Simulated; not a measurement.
# WBa2ZnO6, revPBE: a self-consistent calculation at fixed positions

Program: an electronic-structure code (development build), plane waves with its own PAW datasets. The cell matches entry 1537302 of the Crystallography Open Database, at 0.990 times its volume per atom.

## Input

Lengths are in Å, energies in eV and positions fractional. Keys for the starting density, mixing and convergence are left out.

```yaml
crystal:
  lattice:
    - [0.0, 4.04563242, 4.04563242]
    - [4.04563242, 0.0, 4.04563242]
    - [4.04563242, 4.04563242, 0.0]
  atoms:
    - { symbol: W, position: [0.0, 0.0, 0.0] }
    - { symbol: Ba, position: [0.25, 0.25, 0.25] }
    - { symbol: Ba, position: [0.75, 0.75, 0.75] }
    - { symbol: Zn, position: [0.5, 0.5, 0.5] }
    - { symbol: O, position: [0.776, 0.224, 0.224] }
    - { symbol: O, position: [0.224, 0.776, 0.224] }
    - { symbol: O, position: [0.224, 0.776, 0.776] }
    - { symbol: O, position: [0.776, 0.224, 0.776] }
    - { symbol: O, position: [0.224, 0.224, 0.776] }
    - { symbol: O, position: [0.776, 0.776, 0.224] }
kpoints:
  mp_grid: { grid: [4, 4, 4], shift: [0.0, 0.0, 0.0] }
magnetization:
  spin_polarized: false
scf:
  occupations: { method: cold, width: 0.0157 }
  lower_state_search: "off"
hamiltonian:
  pseudopotentials: { kind: paw }
  xc: revpbe
basis:
  ecutwfc: 420
```

## Result

- Free energy: -29048.9778 eV per cell, -2904.8978 eV per atom (its zero depends on the PAW datasets)
- Energy extrapolated to zero smearing: -29048.9778 eV per cell
- Valence electrons: 82
- k-points at the start of the run: 8
- Spin: not polarised

Electrons near each atom are the smooth valence density's integral over a sphere (radii in Å: W 1.40, Ba 1.40, Zn 1.40, O 0.95). The spheres may overlap, only waves up to 11 Å⁻¹ are summed, and the values aren't ionic charges.

| Atom | Electrons |
|---|---|
| W 1 | 14.93 |
| Ba 2 | 7.43 |
| Ba 3 | 7.43 |
| Zn 4 | 11.09 |
| O 5 | 5.84 |
| O 6 | 5.84 |
| O 7 | 5.84 |
| O 8 | 5.84 |
| O 9 | 5.84 |
| O 10 | 5.84 |

Long-wave Fourier components of the smooth valence density, as its integral over the cell times exp(-iG·r), in electrons:

| h k l | d, Å | Re | Im |
|---|---|---|---|
| 0 0 1 | 4.671 | 5.46 | 0.00 |
| 0 1 0 | 4.671 | 5.46 | 0.00 |
| 1 0 0 | 4.671 | 5.46 | 0.00 |
| 1 1 1 | 4.671 | 5.46 | 0.00 |
| 0 1 1 | 4.046 | 19.2 | 0.00 |
| 1 0 1 | 4.046 | 19.2 | 0.00 |
| 1 1 0 | 4.046 | 19.2 | 0.00 |
| 0 1 -1 | 2.861 | 13.3 | 0.00 |
| 1 0 -1 | 2.861 | 13.3 | 0.00 |
| 1 1 2 | 2.861 | 13.3 | 0.00 |
| 1 2 1 | 2.861 | 13.3 | 0.00 |
| 1 -1 0 | 2.861 | 13.3 | 0.00 |
| 2 1 1 | 2.861 | 13.3 | 0.00 |
| 0 1 2 | 2.440 | -3.09 | 0.00 |

This state isn't known to be the ground state.
